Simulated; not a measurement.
# PbGeS4Li2, r2SCAN: a self-consistent calculation at fixed positions

Program: an electronic-structure code (development build), plane waves with its own PAW datasets. The cell is strained, with displaced atoms. It was generated, and needn't be a real material.

## Input

Lengths are in Å, energies in eV and positions fractional. Keys for the starting density, mixing and convergence are left out.

```yaml
crystal:
  lattice:
    - [-3.271128, 3.282298, 3.868128]
    - [3.336168, -3.297403, 3.935489]
    - [3.245453, 3.271728, -3.880824]
  atoms:
    - { symbol: Pb, position: [0.992866, 0.980863, 0.011052] }
    - { symbol: Ge, position: [0.504207, 0.523779, 0.982418] }
    - { symbol: S, position: [0.436853, 0.418485, 0.640579] }
    - { symbol: S, position: [0.553047, 0.151809, 0.013334] }
    - { symbol: S, position: [0.826961, 0.873066, 0.408823] }
    - { symbol: S, position: [0.142419, 0.563843, 0.031256] }
    - { symbol: Li, position: [0.675955, 0.203522, 0.399928] }
    - { symbol: Li, position: [0.259098, 0.779535, 0.525847] }
kpoints:
  mp_grid: { grid: [4, 4, 4], shift: [0.5, 0.5, 0.0] }
magnetization:
  spin_polarized: false
scf:
  occupations: { method: fermi_dirac }
  lower_state_search: "off"
hamiltonian:
  pseudopotentials: { kind: paw }
  xc: r2scan
basis:
  ecutwfc: 500
```

## Result

- Free energy: -20260.5317 eV per cell, -2532.5665 eV per atom (its zero depends on the PAW datasets)
- Energy extrapolated to zero smearing: -20260.5317 eV per cell
- Valence electrons: 58
- k-points at the start of the run: 32
- Spin: not polarised

Electrons near each atom are the smooth valence density's integral over a sphere (radii in Å: Pb 1.40, Ge 1.40, S 1.32, Li 1.40). The spheres may overlap, only waves up to 11 Å⁻¹ are summed, and the values aren't ionic charges.

| Atom | Electrons |
|---|---|
| Pb 1 | 11.76 |
| Ge 2 | 14.05 |
| S 3 | 6.16 |
| S 4 | 5.43 |
| S 5 | 5.39 |
| S 6 | 5.32 |
| Li 7 | 3.21 |
| Li 8 | 2.70 |

Long-wave Fourier components of the smooth valence density, as its integral over the cell times exp(-iG·r), in electrons:

| h k l | d, Å | Re | Im |
|---|---|---|---|
| 0 1 0 | 5.072 | -2.29 | 2.16 |
| 0 1 -1 | 5.028 | -5.44 | 5.79 |
| 1 0 0 | 5.009 | -5.89 | 0.77 |
| 1 0 -1 | 4.990 | -5.36 | 3.11 |
| 1 -1 0 | 4.662 | 18.2 | 0.25 |
| 0 0 1 | 4.626 | 19.9 | -0.66 |
| 1 1 -1 | 3.901 | 12.0 | -1.37 |
| 1 -1 -1 | 3.290 | 11.1 | -2.72 |
| 1 -1 1 | 3.277 | 12.3 | 3.15 |
| 0 2 -1 | 3.013 | 20.6 | -11.1 |
| 1 1 0 | 2.996 | 19.4 | 10.2 |
| 2 0 -1 | 2.971 | 22.8 | -9.06 |
| 1 1 -2 | 2.969 | 16.0 | 4.99 |
| 1 -2 0 | 2.775 | -0.58 | -6.26 |

This state isn't known to be the ground state.
